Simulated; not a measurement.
# O2, r2SCAN: a self-consistent calculation at fixed positions

Program: an electronic-structure code (development build), plane waves with its own PAW datasets. The system is an isolated atom, molecule or cluster in a periodic box.

## Input

Lengths are in Å, energies in eV and positions fractional. Keys for the starting density, mixing and convergence are left out.

```yaml
crystal:
  lattice:
    - [10.236033, 0.0, 0.0]
    - [0.0, 10.959998, 0.0]
    - [0.0, 0.0, 10.333664]
  atoms:
    - { symbol: O, position: [0.081079, 0.402424, 0.783264] }
    - { symbol: O, position: [0.10538, 0.292612, 0.662033] }
kpoints:
  mp_grid: { grid: [1, 1, 1], shift: [0.0, 0.0, 0.0] }
magnetization:
  spin_polarized: false
scf:
  occupations: { method: cold, width: 0.1529 }
  lower_state_search: "off"
hamiltonian:
  pseudopotentials: { kind: paw }
  xc: r2scan
basis:
  ecutwfc: 500
```

## Result

- Free energy: -1126.4022 eV per cell, -563.2011 eV per atom (its zero depends on the PAW datasets)
- Energy extrapolated to zero smearing: -1126.3687 eV per cell
- Valence electrons: 12
- k-points at the start of the run: 1
- Spin: not polarised

Electrons near each atom are the smooth valence density's integral over a sphere (radii in Å: O 0.95). The spheres may overlap, only waves up to 11 Å⁻¹ are summed, and the values aren't ionic charges.

| Atom | Electrons |
|---|---|
| O 1 | 5.09 |
| O 2 | 5.09 |

Long-wave Fourier components of the smooth valence density, as its integral over the cell times exp(-iG·r), in electrons:

| h k l | d, Å | Re | Im |
|---|---|---|---|
| 0 1 0 | 10.960 | -6.31 | -8.98 |
| 0 0 1 | 10.334 | -1.85 | 10.6 |
| 1 0 0 | 10.236 | 9.63 | -6.39 |
| 0 1 1 | 7.519 | 7.68 | -3.62 |
| 0 1 -1 | 7.519 | -7.97 | 7.95 |
| 1 1 0 | 7.481 | -10.1 | -3.95 |
| 1 -1 0 | 7.481 | -0.28 | 10.3 |
| 1 0 1 | 7.272 | 4.31 | 9.81 |
| 1 0 -1 | 7.272 | -6.93 | -7.33 |
| 1 1 1 | 6.060 | 4.52 | -7.47 |
| 1 1 -1 | 6.060 | -2.16 | 10.6 |
| 1 -1 1 | 6.060 | -10.7 | -2.15 |
| 1 -1 -1 | 6.060 | 7.56 | -1.10 |
| 0 2 0 | 5.480 | -2.80 | 7.79 |

This state isn't known to be the ground state.
